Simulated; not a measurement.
# Bi4La2Au2, r2SCAN: a self-consistent calculation at fixed positions

Program: an electronic-structure code (development build), plane waves with its own PAW datasets. The cell matches entry 1561799 of the Crystallography Open Database, at 1.014 times its volume per atom.

## Input

Lengths are in Å, energies in eV and positions fractional. Keys for the starting density, mixing and convergence are left out.

```yaml
crystal:
  lattice:
    - [4.644319, 0.0, 0.0]
    - [0.0, 4.644319, 0.0]
    - [0.0, 0.0, 9.981819]
  atoms:
    - { symbol: Bi, position: [0.25, 0.25, 0.818] }
    - { symbol: Bi, position: [0.75, 0.75, 0.182] }
    - { symbol: La, position: [0.75, 0.75, 0.7622] }
    - { symbol: La, position: [0.25, 0.25, 0.2378] }
    - { symbol: Bi, position: [0.75, 0.25, 0.5] }
    - { symbol: Bi, position: [0.25, 0.75, 0.5] }
    - { symbol: Au, position: [0.75, 0.25, 0.0] }
    - { symbol: Au, position: [0.25, 0.75, 0.0] }
kpoints:
  mp_grid: { grid: [4, 4, 2], shift: [0.0, 0.0, 0.0] }
magnetization:
  spin_polarized: false
scf:
  occupations: { method: fermi_dirac }
  lower_state_search: "off"
hamiltonian:
  pseudopotentials: { kind: paw }
  xc: r2scan
basis:
  ecutwfc: 500
```

## Result

- Free energy: -88506.2651 eV per cell, -11063.2831 eV per atom (its zero depends on the PAW datasets)
- Energy extrapolated to zero smearing: -88506.2189 eV per cell
- Valence electrons: 120
- k-points at the start of the run: 12
- Spin: not polarised

Electrons near each atom are the smooth valence density's integral over a sphere (radii in Å: Bi 1.40, La 1.40, Au 1.40). The spheres may overlap, only waves up to 11 Å⁻¹ are summed, and the values aren't ionic charges.

| Atom | Electrons |
|---|---|
| Bi 1 | 12.96 |
| Bi 2 | 12.96 |
| La 3 | 8.20 |
| La 4 | 8.20 |
| Bi 5 | 12.89 |
| Bi 6 | 12.89 |
| Au 7 | 17.91 |
| Au 8 | 17.91 |

Long-wave Fourier components of the smooth valence density, as its integral over the cell times exp(-iG·r), in electrons:

| h k l | d, Å | Re | Im |
|---|---|---|---|
| 0 0 1 | 9.982 | 21.3 | 0.00 |
| 0 0 2 | 4.991 | 25.3 | 0.00 |
| 0 1 1 | 4.211 | 6.80 | 0.00 |
| 0 1 -1 | 4.211 | -6.80 | 0.00 |
| 1 0 1 | 4.211 | 6.80 | 0.00 |
| 1 0 -1 | 4.211 | -6.80 | 0.00 |
| 0 1 2 | 3.400 | 12.0 | 0.00 |
| 0 1 -2 | 3.400 | -12.0 | 0.00 |
| 1 0 2 | 3.400 | 12.0 | 0.00 |
| 1 0 -2 | 3.400 | -12.0 | 0.00 |
| 0 0 3 | 3.327 | -10.9 | 0.00 |
| 1 1 0 | 3.284 | 16.3 | 0.00 |
| 1 -1 0 | 3.284 | -16.3 | 0.00 |
| 1 1 1 | 3.119 | 0.35 | 0.00 |

This state isn't known to be the ground state.
